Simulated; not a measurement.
# FeF6Rb2Na, PBEsol: a self-consistent calculation at fixed positions

Program: an electronic-structure code (development build), plane waves with its own PAW datasets. The cell is strained, with displaced atoms. It was generated, and needn't be a real material.

## Input

Lengths are in Å, energies in eV and positions fractional. Keys for the starting density, mixing and convergence are left out.

```yaml
crystal:
  lattice:
    - [-0.003514, 4.190007, 4.104991]
    - [4.144808, -0.067953, 4.169429]
    - [4.131468, 4.241106, -0.054613]
  atoms:
    - { symbol: Fe, position: [0.993283, 0.997442, 0.983144] }
    - { symbol: F, position: [0.799294, 0.206435, 0.22528] }
    - { symbol: F, position: [0.228225, 0.761253, 0.241362] }
    - { symbol: F, position: [0.246203, 0.760794, 0.760205] }
    - { symbol: F, position: [0.796776, 0.22327, 0.760818] }
    - { symbol: F, position: [0.212764, 0.245626, 0.779689] }
    - { symbol: F, position: [0.769172, 0.780765, 0.241937] }
    - { symbol: Rb, position: [0.246593, 0.253095, 0.274386] }
    - { symbol: Rb, position: [0.77079, 0.7219, 0.770059] }
    - { symbol: Na, position: [0.48779, 0.526758, 0.470994] }
kpoints:
  mp_grid: { grid: [4, 4, 4], shift: [0.5, 0.5, 0.0] }
magnetization:
  spin_polarized: false
scf:
  occupations: { method: fermi_dirac, width: 0.0156 }
  lower_state_search: "off"
hamiltonian:
  pseudopotentials: { kind: paw }
  xc: pbesol
basis:
  ecutwfc: 420
```

## Result

- Free energy: -17168.8357 eV per cell, -1716.8836 eV per atom (its zero depends on the PAW datasets)
- Energy extrapolated to zero smearing: -17168.8202 eV per cell
- Valence electrons: 85
- k-points at the start of the run: 32
- Spin: not polarised

Electrons near each atom are the smooth valence density's integral over a sphere (radii in Å: Fe 1.40, F 0.96, Rb 1.40, Na 1.40). The spheres may overlap, only waves up to 11 Å⁻¹ are summed, and the values aren't ionic charges.

| Atom | Electrons |
|---|---|
| Fe 1 | 16.75 |
| F 2 | 6.69 |
| F 3 | 6.68 |
| F 4 | 6.69 |
| F 5 | 6.72 |
| F 6 | 6.68 |
| F 7 | 6.71 |
| Rb 8 | 7.48 |
| Rb 9 | 7.48 |
| Na 10 | 8.53 |

Long-wave Fourier components of the smooth valence density, as its integral over the cell times exp(-iG·r), in electrons:

| h k l | d, Å | Re | Im |
|---|---|---|---|
| 0 1 0 | 4.886 | 9.89 | 1.64 |
| 0 0 1 | 4.865 | 9.49 | -0.02 |
| 1 0 0 | 4.788 | 14.0 | -0.56 |
| 1 1 1 | 4.783 | 11.8 | 1.10 |
| 1 0 1 | 4.248 | 21.6 | 5.80 |
| 1 1 0 | 4.163 | 21.7 | -0.75 |
| 0 1 1 | 4.140 | 21.7 | -0.76 |
| 0 1 -1 | 3.016 | 15.1 | -1.33 |
| 1 -1 0 | 2.971 | 16.2 | 6.20 |
| 1 1 2 | 2.959 | 14.5 | 0.88 |
| 1 2 1 | 2.939 | 15.7 | 2.02 |
| 2 1 1 | 2.932 | 15.8 | 2.09 |
| 1 0 -1 | 2.932 | 15.8 | -0.81 |
| 1 -1 1 | 2.575 | 4.43 | -1.38 |

This state isn't known to be the ground state.
